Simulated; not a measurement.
# NiZn, PBE: a self-consistent calculation at fixed positions

Program: an electronic-structure code (development build), plane waves with its own PAW datasets. The cell is strained, with displaced atoms. It was generated, and needn't be a real material.

## Input

Lengths are in Å, energies in eV and positions fractional. Keys for the starting density, mixing and convergence are left out.

```yaml
crystal:
  lattice:
    - [2.828223, 0.011914, 0.015254]
    - [0.011914, 2.863188, 0.004383]
    - [0.015254, 0.004383, 2.842223]
  atoms:
    - { symbol: Ni, position: [0.979269, 0.002266, 0.991672] }
    - { symbol: Zn, position: [0.507757, 0.499601, 0.489254] }
kpoints:
  mp_grid: { grid: [6, 6, 6], shift: [0.5, 0.0, 0.5] }
magnetization:
  spin_polarized: false
scf:
  occupations: { method: fermi_dirac, width: 0.0986 }
  lower_state_search: "off"
hamiltonian:
  pseudopotentials: { kind: paw }
  xc: pbe
basis:
  ecutwfc: 420
```

## Result

- Free energy: -9159.1915 eV per cell, -4579.5958 eV per atom (its zero depends on the PAW datasets)
- Energy extrapolated to zero smearing: -9159.1769 eV per cell
- Valence electrons: 30
- k-points at the start of the run: 108
- Spin: not polarised

Electrons near each atom are the smooth valence density's integral over a sphere (radii in Å: Ni 1.38, Zn 1.40). The spheres may overlap, only waves up to 11 Å⁻¹ are summed, and the values aren't ionic charges.

| Atom | Electrons |
|---|---|
| Ni 1 | 17.81 |
| Zn 2 | 11.70 |

Long-wave Fourier components of the smooth valence density, as its integral over the cell times exp(-iG·r), in electrons:

| h k l | d, Å | Re | Im |
|---|---|---|---|
| 0 1 0 | 2.863 | 5.10 | -0.21 |
| 0 0 1 | 2.842 | 5.09 | 0.14 |
| 1 0 0 | 2.828 | 4.97 | 2.13 |
| 1 1 0 | 2.021 | 16.9 | 0.93 |
| 0 1 1 | 2.020 | 16.9 | 0.85 |
| 1 0 1 | 2.015 | 16.7 | 2.03 |
| 0 1 -1 | 2.014 | 16.9 | -1.11 |
| 1 -1 0 | 2.004 | 16.7 | 1.18 |
| 1 0 -1 | 1.994 | 16.7 | 0.08 |
| 1 1 1 | 1.654 | 3.30 | 1.36 |
| 1 -1 1 | 1.642 | 3.23 | 1.61 |
| 1 1 -1 | 1.639 | 3.41 | 1.15 |
| 1 -1 -1 | 1.633 | 3.37 | 1.42 |
| 0 2 0 | 1.432 | 11.9 | -0.19 |

This state isn't known to be the ground state.
